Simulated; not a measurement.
# Si8Er, r2SCAN: a self-consistent calculation at fixed positions

Program: an electronic-structure code (development build), plane waves with its own PAW datasets. The system is an isolated atom, molecule or cluster in a periodic box.

## Input

Lengths are in Å, energies in eV and positions fractional. Keys for the starting density, mixing and convergence are left out.

```yaml
crystal:
  lattice:
    - [16.015371, 0.0, 0.0]
    - [0.0, 15.519998, 0.0]
    - [0.0, 0.0, 15.59257]
  atoms:
    - { symbol: Si, position: [0.672721043, 0.450964062, 0.528542267] }
    - { symbol: Si, position: [0.579996246, 0.37316466, 0.61633884] }
    - { symbol: Si, position: [0.534321863, 0.412345401, 0.336153311] }
    - { symbol: Si, position: [0.43791651, 0.337725173, 0.425113884] }
    - { symbol: Si, position: [0.559862276, 0.662274827, 0.575624504] }
    - { symbol: Si, position: [0.467224846, 0.5875872, 0.663846689] }
    - { symbol: Si, position: [0.417783906, 0.620999274, 0.38335166] }
    - { symbol: Er, position: [0.501724157, 0.50223938, 0.500096561] }
    - { symbol: Si, position: [0.327278957, 0.550547314, 0.473511947] }
kpoints:
  mp_grid: { grid: [1, 1, 1], shift: [0.0, 0.0, 0.0] }
magnetization:
  spin_polarized: false
scf:
  occupations: { method: fermi_dirac }
  lower_state_search: standard
hamiltonian:
  pseudopotentials: { kind: paw }
  xc: r2scan
basis:
  ecutwfc: 500
```

## Result

- Free energy: -17191.2533 eV per cell, -1910.1393 eV per atom (its zero depends on the PAW datasets)
- Energy extrapolated to zero smearing: -17190.9808 eV per cell
- Valence electrons: 54
- k-points at the start of the run: 1
- Spin: not polarised

Electrons near each atom are the smooth valence density's integral over a sphere (radii in Å: Si 1.40, Er 1.40). The spheres may overlap, only waves up to 11 Å⁻¹ are summed, and the values aren't ionic charges.

| Atom | Electrons |
|---|---|
| Si 1 | 2.90 |
| Si 2 | 2.88 |
| Si 3 | 2.87 |
| Si 4 | 2.86 |
| Si 5 | 2.91 |
| Si 6 | 2.91 |
| Si 7 | 2.94 |
| Er 8 | 20.05 |
| Si 9 | 2.94 |

Long-wave Fourier components of the smooth valence density, as its integral over the cell times exp(-iG·r), in electrons:

| h k l | d, Å | Re | Im |
|---|---|---|---|
| 1 0 0 | 16.015 | -46.3 | 0.17 |
| 0 0 1 | 15.593 | -45.4 | 0.08 |
| 0 1 0 | 15.520 | -44.6 | 0.25 |
| 1 0 1 | 11.172 | 35.4 | -0.24 |
| 1 0 -1 | 11.172 | 42.1 | -0.07 |
| 1 1 0 | 11.145 | 41.3 | -0.40 |
| 1 -1 0 | 11.145 | 35.5 | 0.09 |
| 0 1 1 | 11.000 | 36.1 | -0.26 |
| 0 1 -1 | 11.000 | 40.5 | -0.26 |
| 1 1 1 | 9.067 | -30.3 | 0.43 |
| 1 1 -1 | 9.067 | -39.4 | 0.39 |
| 1 -1 1 | 9.067 | -31.2 | -0.09 |
| 1 -1 -1 | 9.067 | -30.5 | -0.09 |
| 2 0 0 | 8.008 | 30.9 | -0.39 |

This state isn't known to be the ground state.
